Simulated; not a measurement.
# Cu2B2Gd, a composed functional: a self-consistent calculation at fixed positions

Program: an electronic-structure code (development build), plane waves with its own PAW datasets. The cell is a known structure type with other elements put in, at an estimated volume. It was generated, and needn't be a real material.

## Input

Lengths are in Å, energies in eV and positions fractional. Keys for the starting density, mixing and convergence are left out.

```yaml
crystal:
  lattice:
    - [0.0, 3.567692, 0.0]
    - [3.567692, 0.0, 0.0]
    - [1.783846, 1.783846, -4.766449]
  atoms:
    - { symbol: Cu, position: [0.75, 0.25, 0.5] }
    - { symbol: Cu, position: [0.25, 0.75, 0.5] }
    - { symbol: B, position: [0.375, 0.375, 0.25] }
    - { symbol: B, position: [0.625, 0.625, 0.75] }
    - { symbol: Gd, position: [0.0, 0.0, 0.0] }
kpoints:
  mp_grid: { grid: [5, 5, 4], shift: [0.0, 0.0, 0.0] }
magnetization:
  spin_polarized: false
scf:
  occupations: { method: fermi_dirac }
  lower_state_search: "off"
hamiltonian:
  pseudopotentials: { kind: paw }
  xc: { exchange: { rpw86: 0.76, rpbe: 0.24 }, correlation: pbesol }
basis:
  ecutwfc: 420
```

## Result

- Free energy: -23012.3257 eV per cell, -4602.4651 eV per atom (its zero depends on the PAW datasets)
- Energy extrapolated to zero smearing: -23012.0039 eV per cell
- Valence electrons: 62
- k-points at the start of the run: 33
- Spin: not polarised

Electrons near each atom are the smooth valence density's integral over a sphere (radii in Å: Cu 1.40, B 1.15, Gd 1.40). The spheres may overlap, only waves up to 11 Å⁻¹ are summed, and the values aren't ionic charges.

| Atom | Electrons |
|---|---|
| Cu 1 | 19.18 |
| Cu 2 | 19.18 |
| B 3 | 2.77 |
| B 4 | 2.77 |
| Gd 5 | 15.88 |

Long-wave Fourier components of the smooth valence density, as its integral over the cell times exp(-iG·r), in electrons:

| h k l | d, Å | Re | Im |
|---|---|---|---|
| 0 0 1 | 4.766 | -19.7 | 0.00 |
| 0 1 0 | 3.341 | 9.17 | 0.00 |
| 0 1 1 | 3.341 | 9.17 | 0.00 |
| 1 0 0 | 3.341 | 9.17 | 0.00 |
| 1 0 1 | 3.341 | 9.17 | 0.00 |
| 1 1 1 | 2.523 | -15.8 | 0.00 |
| 1 -1 0 | 2.523 | -15.8 | 0.00 |
| 0 0 2 | 2.383 | 32.1 | 0.00 |
| 0 1 2 | 2.373 | 9.50 | 0.00 |
| 0 1 -1 | 2.373 | 9.50 | 0.00 |
| 1 0 2 | 2.373 | 9.50 | 0.00 |
| 1 0 -1 | 2.373 | 9.50 | 0.00 |
| 1 1 0 | 2.230 | 32.2 | 0.00 |
| 1 1 2 | 2.230 | 32.2 | 0.00 |

A later search on this cell and these settings reached a state 1.9 meV per atom lower, so the state above isn't the ground state.
